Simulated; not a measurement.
# Fe5Dy, PBE: a self-consistent calculation at fixed positions

Program: an electronic-structure code (development build), plane waves with its own PAW datasets. The cell is strained, with displaced atoms. It was generated, and needn't be a real material.

## Input

Lengths are in Å, energies in eV and positions fractional. Keys for the starting density, mixing and convergence are left out.

```yaml
crystal:
  lattice:
    - [2.53116, 4.281099, -0.014775]
    - [-2.458898, 4.239378, -0.007615]
    - [-0.005992, -0.010816, 4.034105]
  atoms:
    - { symbol: Fe, position: [0.322116, 0.409909, 0.977726] }
    - { symbol: Fe, position: [0.625328, 0.681101, 0.986697] }
    - { symbol: Fe, position: [0.48052, 0.494767, 0.481156] }
    - { symbol: Fe, position: [0.499014, 0.982581, 0.506213] }
    - { symbol: Fe, position: [0.943139, 0.592099, 0.515429] }
    - { symbol: Dy, position: [0.041492, 0.024549, 0.021089] }
kpoints:
  mp_grid: { grid: [4, 4, 5], shift: [0.0, 0.0, 0.5] }
magnetization:
  spin_polarized: false
scf:
  occupations: { method: fermi_dirac }
  lower_state_search: "off"
hamiltonian:
  pseudopotentials: { kind: paw }
  xc: pbe
basis:
  ecutwfc: 420
```

## Result

- Free energy: -33002.1917 eV per cell, -5500.3653 eV per atom (its zero depends on the PAW datasets)
- Energy extrapolated to zero smearing: -33001.6861 eV per cell
- Valence electrons: 100
- k-points at the start of the run: 42
- Spin: not polarised

Electrons near each atom are the smooth valence density's integral over a sphere (radii in Å: Fe 1.40, Dy 1.40). The spheres may overlap, only waves up to 11 Å⁻¹ are summed, and the values aren't ionic charges.

| Atom | Electrons |
|---|---|
| Fe 1 | 15.99 |
| Fe 2 | 16.10 |
| Fe 3 | 16.13 |
| Fe 4 | 16.09 |
| Fe 5 | 16.03 |
| Dy 6 | 18.06 |

Long-wave Fourier components of the smooth valence density, as its integral over the cell times exp(-iG·r), in electrons:

| h k l | d, Å | Re | Im |
|---|---|---|---|
| 1 0 0 | 4.337 | -14.5 | -3.63 |
| 0 1 0 | 4.274 | -12.9 | 11.0 |
| 1 1 0 | 4.260 | -5.08 | -2.06 |
| 0 0 1 | 4.034 | 1.86 | 1.18 |
| 1 0 -1 | 2.962 | 11.3 | -6.80 |
| 1 0 1 | 2.946 | 10.8 | -8.86 |
| 1 1 -1 | 2.937 | 18.6 | -2.50 |
| 0 1 -1 | 2.934 | 8.37 | -2.18 |
| 0 1 1 | 2.933 | 6.47 | -7.20 |
| 1 1 1 | 2.921 | 15.9 | -12.2 |
| 1 -1 0 | 2.495 | 22.8 | 1.48 |
| 2 1 0 | 2.486 | 17.5 | -8.94 |
| 1 2 0 | 2.450 | 12.6 | -24.0 |
| 2 0 0 | 2.169 | 27.1 | 1.65 |

This state isn't known to be the ground state.
